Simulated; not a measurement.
# Sn8Nb4, a composed functional: a self-consistent calculation at fixed positions

Program: an electronic-structure code (development build), plane waves with its own PAW datasets. The cell is strained, with displaced atoms. It was generated, and needn't be a real material.

## Input

Lengths are in Å, energies in eV and positions fractional. Keys for the starting density, mixing and convergence are left out.

```yaml
crystal:
  lattice:
    - [-0.08434, 5.737899, 0.252811]
    - [0.297573, -2.440854, 9.971737]
    - [4.720885, 2.795328, 0.258067]
  atoms:
    - { symbol: Sn, position: [0.435172, 0.805538, 0.014069] }
    - { symbol: Sn, position: [0.584065, 0.152326, 0.044875] }
    - { symbol: Sn, position: [0.812551, 0.664153, 0.506596] }
    - { symbol: Sn, position: [0.659826, 0.321421, 0.48821] }
    - { symbol: Sn, position: [0.85215, 0.00066, 0.316841] }
    - { symbol: Sn, position: [0.144921, 0.988102, 0.69921] }
    - { symbol: Sn, position: [0.439481, 0.50377, 0.148234] }
    - { symbol: Sn, position: [0.0675, 0.493149, 0.819395] }
    - { symbol: Nb, position: [0.144014, 0.262717, 0.98984] }
    - { symbol: Nb, position: [0.908823, 0.776171, 0.973421] }
    - { symbol: Nb, position: [0.129346, 0.254221, 0.485536] }
    - { symbol: Nb, position: [0.396909, 0.74576, 0.457274] }
kpoints:
  mp_grid: { grid: [4, 2, 4], shift: [0.5, 0.0, 0.0] }
magnetization:
  spin_polarized: false
scf:
  occupations: { method: methfessel_paxton, width: 0.1374 }
  lower_state_search: "off"
hamiltonian:
  pseudopotentials: { kind: paw }
  xc: { exchange: { rpw86: 0.33, pbe: 0.67 }, correlation: lda }
basis:
  ecutwfc: 420
```

## Result

- Free energy: -67218.6924 eV per cell, -5601.5577 eV per atom (its zero depends on the PAW datasets)
- Energy extrapolated to zero smearing: -67218.6926 eV per cell
- Valence electrons: 164
- k-points at the start of the run: 16
- Spin: not polarised

Electrons near each atom are the smooth valence density's integral over a sphere (radii in Å: Sn 1.40, Nb 1.40). The spheres may overlap, only waves up to 11 Å⁻¹ are summed, and the values aren't ionic charges.

| Atom | Electrons |
|---|---|
| Sn 1 | 12.56 |
| Sn 2 | 12.32 |
| Sn 3 | 12.35 |
| Sn 4 | 12.38 |
| Sn 5 | 12.33 |
| Sn 6 | 12.49 |
| Sn 7 | 12.32 |
| Sn 8 | 12.35 |
| Nb 9 | 11.47 |
| Nb 10 | 11.63 |
| Nb 11 | 11.44 |
| Nb 12 | 11.58 |

Long-wave Fourier components of the smooth valence density, as its integral over the cell times exp(-iG·r), in electrons:

| h k l | d, Å | Re | Im |
|---|---|---|---|
| 0 1 0 | 10.058 | -0.04 | 1.60 |
| 0 2 0 | 5.029 | -19.8 | 2.49 |
| 1 0 0 | 4.885 | 5.28 | -3.50 |
| 1 0 1 | 4.810 | 6.92 | 12.0 |
| 1 -1 0 | 4.778 | 11.3 | 8.63 |
| 0 0 1 | 4.756 | 3.07 | -4.07 |
| 1 -1 1 | 4.592 | 10.0 | -0.11 |
| 0 1 1 | 4.394 | 0.25 | -0.49 |
| 0 1 -1 | 4.211 | 4.32 | 4.08 |
| 1 1 1 | 4.124 | -0.46 | 0.45 |
| 1 1 0 | 4.090 | 0.67 | -2.12 |
| 1 -2 0 | 3.908 | 2.11 | -2.63 |
| 1 -2 1 | 3.743 | 1.91 | -4.29 |
| 0 2 1 | 3.554 | -0.95 | 6.20 |

This state isn't known to be the ground state.
